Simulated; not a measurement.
# NiCr2S4, r2SCAN: a self-consistent calculation at fixed positions

Program: an electronic-structure code (development build), plane waves with its own PAW datasets. The cell is strained, with displaced atoms. It was generated, and needn't be a real material.

## Input

Lengths are in Å, energies in eV and positions fractional. Keys for the starting density, mixing and convergence are left out.

```yaml
crystal:
  lattice:
    - [-0.00254, 3.477503, -0.010714]
    - [6.081697, -0.004412, 0.004909]
    - [-2.942216, 1.758329, -5.668449]
  atoms:
    - { symbol: Ni, position: [0.512781, 0.521392, 0.972873] }
    - { symbol: Cr, position: [0.260866, 0.758741, 0.541888] }
    - { symbol: Cr, position: [0.734805, 0.228386, 0.480286] }
    - { symbol: S, position: [0.866245, 0.449097, 0.26034] }
    - { symbol: S, position: [0.123185, 0.557017, 0.74255] }
    - { symbol: S, position: [0.333018, 0.917888, 0.22179] }
    - { symbol: S, position: [0.610517, 0.021958, 0.734245] }
kpoints:
  mp_grid: { grid: [5, 4, 3], shift: [0.5, 0.5, 0.5] }
magnetization:
  spin_polarized: false
scf:
  occupations: { method: gaussian, width: 0.255 }
  lower_state_search: "off"
hamiltonian:
  pseudopotentials: { kind: paw }
  xc: r2scan
basis:
  ecutwfc: 500
```

## Result

- Free energy: -16235.3350 eV per cell, -2319.3336 eV per atom (its zero depends on the PAW datasets)
- Energy extrapolated to zero smearing: -16235.1621 eV per cell
- Valence electrons: 70
- k-points at the start of the run: 30
- Spin: not polarised

Electrons near each atom are the smooth valence density's integral over a sphere (radii in Å: Ni 1.38, Cr 1.40, S 1.32). The spheres may overlap, only waves up to 11 Å⁻¹ are summed, and the values aren't ionic charges.

| Atom | Electrons |
|---|---|
| Ni 1 | 17.58 |
| Cr 2 | 13.62 |
| Cr 3 | 13.18 |
| S 4 | 5.30 |
| S 5 | 5.52 |
| S 6 | 5.33 |
| S 7 | 5.43 |

Long-wave Fourier components of the smooth valence density, as the integral over the cell of the density times exp(-iG·r), in electrons:

| h k l | d, Å | Re | Im |
|---|---|---|---|
| 0 0 1 | 5.661 | -7.88 | 4.47 |
| 0 1 0 | 5.395 | -13.9 | 4.11 |
| 0 1 -1 | 5.320 | -12.1 | 4.93 |
| 1 0 1 | 3.330 | -9.11 | -3.00 |
| 1 0 0 | 3.318 | -15.4 | 0.60 |
| 0 1 1 | 3.231 | -19.2 | 0.35 |
| 0 1 -2 | 3.183 | -18.2 | 5.93 |
| 0 2 -1 | 3.040 | 24.4 | -3.67 |
| 1 -1 1 | 3.021 | 26.6 | 0.78 |
| 1 1 0 | 3.017 | 27.7 | -2.67 |
| 0 0 2 | 2.830 | 19.7 | 0.87 |
| 0 2 0 | 2.697 | 1.90 | -3.70 |
| 1 1 1 | 2.678 | -10.3 | -2.21 |
| 1 -1 0 | 2.668 | -11.5 | 1.07 |

This state isn't known to be the ground state. Spin polarisation was switched off, and a magnetic state may lie much lower.
